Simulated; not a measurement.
# Cs2Re2S8, a composed functional: a self-consistent calculation at fixed positions

Program: an electronic-structure code (development build), plane waves with its own PAW datasets. The cell is a known structure type with other elements put in, then strained and with its atoms displaced. It was generated, and needn't be a real material.

## Input

Lengths are in Å, energies in eV and positions fractional. Keys for the starting density, mixing and convergence are left out.

```yaml
crystal:
  lattice:
    - [5.530902, 0.143391, 0.054335]
    - [-2.383839, 6.667377, -0.093351]
    - [-1.120423, -3.046172, 9.219151]
  atoms:
    - { symbol: Cs, position: [0.392886, 0.614125, 0.278881] }
    - { symbol: Cs, position: [0.613543, 0.344612, 0.740484] }
    - { symbol: Re, position: [0.266317, 0.019587, 0.003273] }
    - { symbol: Re, position: [0.734762, 0.967877, 0.995551] }
    - { symbol: S, position: [0.973695, 0.059618, 0.822327] }
    - { symbol: S, position: [0.000166, 0.939051, 0.190106] }
    - { symbol: S, position: [0.65689, 0.300386, 0.135656] }
    - { symbol: S, position: [0.290854, 0.708174, 0.834021] }
    - { symbol: S, position: [0.075546, 0.168069, 0.385375] }
    - { symbol: S, position: [0.912165, 0.779755, 0.643457] }
    - { symbol: S, position: [0.759453, 0.244869, 0.35483] }
    - { symbol: S, position: [0.283531, 0.772126, 0.659834] }
kpoints:
  mp_grid: { grid: [4, 3, 2], shift: [0.5, 0.0, 0.0] }
magnetization:
  spin_polarized: false
scf:
  occupations: { method: fermi_dirac, width: 0.1379 }
  lower_state_search: "off"
hamiltonian:
  pseudopotentials: { kind: paw }
  xc: { exchange: rpbe, correlation: pbe }
basis:
  ecutwfc: 420
```

## Result

- Free energy: -40367.9490 eV per cell, -3363.9958 eV per atom (its zero depends on the PAW datasets)
- Energy extrapolated to zero smearing: -40367.8566 eV per cell
- Valence electrons: 96
- k-points at the start of the run: 12
- Spin: not polarised

Electrons near each atom are the smooth valence density's integral over a sphere (radii in Å: Cs 1.40, Re 1.40, S 1.32). The spheres may overlap, only waves up to 11 Å⁻¹ are summed, and the values aren't ionic charges.

| Atom | Electrons |
|---|---|
| Cs 1 | 6.71 |
| Cs 2 | 6.71 |
| Re 3 | 13.65 |
| Re 4 | 13.59 |
| S 5 | 5.56 |
| S 6 | 5.60 |
| S 7 | 5.38 |
| S 8 | 5.80 |
| S 9 | 5.66 |
| S 10 | 5.52 |
| S 11 | 5.49 |
| S 12 | 5.83 |

Long-wave Fourier components of the smooth valence density, as its integral over the cell times exp(-iG·r), in electrons:

| h k l | d, Å | Re | Im |
|---|---|---|---|
| 0 0 1 | 9.198 | 23.1 | 1.57 |
| 0 1 0 | 6.372 | 27.3 | 0.41 |
| 0 1 -1 | 6.261 | 35.0 | -0.41 |
| 1 0 0 | 5.133 | 1.04 | 0.89 |
| 1 0 -1 | 4.959 | -6.82 | 0.50 |
| 1 -1 0 | 4.957 | 1.01 | -1.00 |
| 0 0 2 | 4.599 | 1.05 | 1.76 |
| 0 1 1 | 4.593 | 14.6 | 1.00 |
| 0 1 -2 | 4.471 | 15.9 | -2.47 |
| 1 -1 1 | 4.442 | 7.28 | -4.90 |
| 1 -1 -1 | 4.289 | -4.74 | 1.60 |
| 1 0 1 | 4.121 | -2.57 | 0.70 |
| 1 0 -2 | 3.863 | -2.12 | -1.08 |
| 1 1 -1 | 3.622 | 0.28 | 2.34 |

This state isn't known to be the ground state.
